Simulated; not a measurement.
# N6WSr2Ni, PBE: a self-consistent calculation at fixed positions

Program: an electronic-structure code (development build), plane waves with its own PAW datasets. The cell is a known structure type with other elements put in, then strained and with its atoms displaced. It was generated, and needn't be a real material.

## Input

Lengths are in Å, energies in eV and positions fractional. Keys for the starting density, mixing and convergence are left out.

```yaml
crystal:
  lattice:
    - [-0.073628, 4.059318, 3.961945]
    - [3.920641, -0.009005, 3.897322]
    - [3.957167, 4.031221, -0.045531]
  atoms:
    - { symbol: "N", position: [0.741872, 0.236201, 0.263533] }
    - { symbol: "N", position: [0.272286, 0.708064, 0.263909] }
    - { symbol: "N", position: [0.245123, 0.794674, 0.705155] }
    - { symbol: "N", position: [0.778403, 0.225372, 0.762406] }
    - { symbol: "N", position: [0.233303, 0.28425, 0.731473] }
    - { symbol: "N", position: [0.749306, 0.783692, 0.249646] }
    - { symbol: W, position: [0.005921, 0.023329, 0.966632] }
    - { symbol: Sr, position: [0.279937, 0.202163, 0.224565] }
    - { symbol: Sr, position: [0.763047, 0.696097, 0.792356] }
    - { symbol: Ni, position: [0.500628, 0.499687, 0.497463] }
kpoints:
  mp_grid: { grid: [4, 4, 4], shift: [0.5, 0.0, 0.0] }
magnetization:
  spin_polarized: false
scf:
  occupations: { method: fermi_dirac }
  lower_state_search: "off"
hamiltonian:
  pseudopotentials: { kind: paw }
  xc: pbe
basis:
  ecutwfc: 420
```

## Result

- Free energy: -25614.2242 eV per cell, -2561.4224 eV per atom (its zero depends on the PAW datasets)
- Energy extrapolated to zero smearing: -25614.0887 eV per cell
- Valence electrons: 82
- k-points at the start of the run: 32
- Spin: not polarised

Electrons near each atom are the smooth valence density's integral over a sphere (radii in Å: N 1.02, W 1.40, Sr 1.40, Ni 1.38). The spheres may overlap, only waves up to 11 Å⁻¹ are summed, and the values aren't ionic charges.

| Atom | Electrons |
|---|---|
| N 1 | 4.70 |
| N 2 | 4.63 |
| N 3 | 4.78 |
| N 4 | 5.01 |
| N 5 | 4.84 |
| N 6 | 4.71 |
| W 7 | 13.65 |
| Sr 8 | 8.15 |
| Sr 9 | 8.13 |
| Ni 10 | 18.30 |

Long-wave Fourier components of the smooth valence density, as its integral over the cell times exp(-iG·r), in electrons:

| h k l | d, Å | Re | Im |
|---|---|---|---|
| 1 0 0 | 4.674 | -5.58 | -0.23 |
| 0 0 1 | 4.631 | -4.80 | 1.60 |
| 0 1 0 | 4.573 | -4.67 | -1.88 |
| 1 1 1 | 4.559 | -5.72 | -0.28 |
| 1 0 1 | 4.050 | 20.3 | 8.17 |
| 0 1 1 | 3.974 | 20.5 | -2.59 |
| 1 1 0 | 3.951 | 20.0 | -2.77 |
| 1 -1 0 | 2.850 | 21.5 | 0.04 |
| 1 0 -1 | 2.842 | 21.6 | -2.74 |
| 2 1 1 | 2.835 | 22.2 | 2.11 |
| 1 1 2 | 2.824 | 21.3 | 2.25 |
| 0 1 -1 | 2.822 | 20.6 | -0.83 |
| 1 2 1 | 2.764 | 20.8 | 6.42 |
| 2 0 1 | 2.448 | -5.75 | 1.23 |

This state isn't known to be the ground state.
